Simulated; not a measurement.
# In5IrYb, r2SCAN: a self-consistent calculation at fixed positions

Program: an electronic-structure code (development build), plane waves with its own PAW datasets. The cell is a crystal's, with a point defect. It was generated, and needn't be a real material.

## Input

Lengths are in Å, energies in eV and positions fractional. Keys for the starting density, mixing and convergence are left out.

```yaml
crystal:
  lattice:
    - [4.460621, -0.008134, -0.0276]
    - [-0.008134, 4.398184, -0.043987]
    - [-0.044224, -0.070482, 7.277069]
  atoms:
    - { symbol: In, position: [0.439293, 0.489197, 0.977196] }
    - { symbol: Ir, position: [0.993693, 0.015537, 0.480047] }
    - { symbol: In, position: [0.509446, 0.021265, 0.282679] }
    - { symbol: In, position: [0.023059, 0.528711, 0.300253] }
    - { symbol: Yb, position: [0.484766, 0.969191, 0.700691] }
    - { symbol: In, position: [0.941944, 0.500595, 0.711518] }
    - { symbol: In, position: [0.003783, 0.02564, 0.023645] }
kpoints:
  mp_grid: { grid: [4, 4, 3], shift: [0.5, 0.5, 0.5] }
magnetization:
  spin_polarized: false
scf:
  occupations: { method: fermi_dirac, width: 0.0828 }
  lower_state_search: standard
hamiltonian:
  pseudopotentials: { kind: paw }
  xc: r2scan
basis:
  ecutwfc: 500
```

## Result

- Free energy: -53814.1558 eV per cell, -7687.7365 eV per atom (its zero depends on the PAW datasets)
- Energy extrapolated to zero smearing: -53814.1171 eV per cell
- Valence electrons: 106
- k-points at the start of the run: 24
- Spin: not polarised

Electrons near each atom are the smooth valence density's integral over a sphere (radii in Å: In 1.40, Ir 1.40, Yb 1.40). The spheres may overlap, only waves up to 11 Å⁻¹ are summed, and the values aren't ionic charges.

| Atom | Electrons |
|---|---|
| In 1 | 11.67 |
| Ir 2 | 16.35 |
| In 3 | 11.68 |
| In 4 | 11.73 |
| Yb 5 | 22.29 |
| In 6 | 11.68 |
| In 7 | 11.60 |

Long-wave Fourier components of the smooth valence density, as the integral over the cell of the density times exp(-iG·r), in electrons:

| h k l | d, Å | Re | Im |
|---|---|---|---|
| 0 0 1 | 7.276 | -7.91 | 8.02 |
| 1 0 0 | 4.460 | 3.52 | -2.57 |
| 0 1 0 | 4.397 | 22.6 | 0.75 |
| 1 0 -1 | 3.824 | -7.19 | 9.12 |
| 0 1 -1 | 3.797 | -11.3 | -6.33 |
| 1 0 1 | 3.782 | -10.5 | -17.0 |
| 0 1 1 | 3.731 | -17.8 | 1.97 |
| 0 0 2 | 3.638 | -9.42 | -3.09 |
| 1 -1 0 | 3.138 | -14.2 | 2.89 |
| 1 1 0 | 3.126 | -13.4 | -2.18 |
| 1 1 -1 | 2.896 | 4.28 | 12.4 |
| 1 -1 1 | 2.887 | 15.1 | -6.73 |
| 1 -1 -1 | 2.875 | 14.5 | 11.3 |
| 1 1 1 | 2.848 | 23.5 | -5.63 |

This state isn't known to be the ground state.
